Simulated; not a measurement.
# ReFeSrH6, RPBE +U: a self-consistent calculation at fixed positions

Program: an electronic-structure code (development build), plane waves with its own PAW datasets. The cell is a crystal's, with a point defect. It was generated, and needn't be a real material.

## Input

Lengths are in Å, energies in eV and positions fractional. Keys for the starting density, mixing and convergence are left out.

```yaml
crystal:
  lattice:
    - [0.03057, 4.008582, 3.963796]
    - [3.890565, 0.02756, 3.966807]
    - [3.898973, 4.020001, 0.019151]
  atoms:
    - { symbol: Re, position: [0.99241, 0.007882, 0.008481] }
    - { symbol: Fe, position: [0.512014, 0.463809, 0.486595] }
    - { symbol: Sr, position: [0.254835, 0.240767, 0.256772] }
    - { symbol: H, position: [0.750558, 0.251096, 0.234833] }
    - { symbol: H, position: [0.259227, 0.771524, 0.226516] }
    - { symbol: H, position: [0.250276, 0.738002, 0.746958] }
    - { symbol: H, position: [0.744703, 0.274817, 0.727967] }
    - { symbol: H, position: [0.231486, 0.277529, 0.751226] }
    - { symbol: H, position: [0.737879, 0.750854, 0.261777] }
kpoints:
  mp_grid: { grid: [4, 4, 4], shift: [0.0, 0.0, 0.5] }
magnetization:
  spin_polarized: false
scf:
  occupations: { method: fermi_dirac, width: 0.0421 }
  lower_state_search: "off"
hamiltonian:
  pseudopotentials: { kind: paw }
  xc: rpbe
  hubbard:
    projectors: all-electron-ortho-atomic
    sites:
      - { species: Fe, l: d, u_eff: 1.29 }
      - { species: Re, l: d, u_eff: 3.26 }
total_charge: 1
basis:
  ecutwfc: 420
```

## Result

- Free energy: -19010.5884 eV per cell, -2112.2876 eV per atom (its zero depends on the PAW datasets)
- Energy extrapolated to zero smearing: -19010.5884 eV per cell
- Valence electrons: 46
- k-points at the start of the run: 32
- Spin: not polarised

Electrons near each atom are the smooth valence density's integral over a sphere (radii in Å: Re 1.40, Fe 1.40, Sr 1.40, H 0.66). The spheres may overlap, only waves up to 11 Å⁻¹ are summed, and the values aren't ionic charges.

| Atom | Electrons |
|---|---|
| Re 1 | 13.09 |
| Fe 2 | 15.08 |
| Sr 3 | 7.93 |
| H 4 | 0.69 |
| H 5 | 0.63 |
| H 6 | 0.60 |
| H 7 | 0.61 |
| H 8 | 0.64 |
| H 9 | 0.62 |

Eigenvalues of the Hubbard occupation matrices (for one spin):

- Re 1 5d: 0.02 0.40 0.42 0.98 0.98
- Fe 2 3d: 0.22 0.22 0.97 0.98 0.98

Long-wave Fourier components of the smooth valence density, as its integral over the cell times exp(-iG·r), in electrons:

| h k l | d, Å | Re | Im |
|---|---|---|---|
| 1 1 1 | 4.584 | -1.85 | 2.87 |
| 0 0 1 | 4.555 | -2.61 | -8.29 |
| 0 1 0 | 4.542 | -1.87 | -10.1 |
| 1 0 0 | 4.537 | -2.60 | -5.01 |
| 1 0 1 | 4.000 | 18.7 | 0.42 |
| 1 1 0 | 3.956 | 18.5 | 1.59 |
| 0 1 1 | 3.879 | 17.8 | 2.43 |
| 2 1 1 | 2.818 | 21.5 | 1.56 |
| 0 1 -1 | 2.807 | 21.2 | 2.50 |
| 1 1 2 | 2.799 | 20.9 | 1.87 |
| 1 2 1 | 2.777 | 20.2 | 4.05 |
| 1 -1 0 | 2.771 | 20.3 | -2.85 |
| 1 0 -1 | 2.762 | 20.7 | -1.21 |
| 2 1 2 | 2.413 | -3.35 | -6.19 |

A later search on this cell and these settings reached a state 4.5 meV per atom lower, so the state above isn't the ground state.
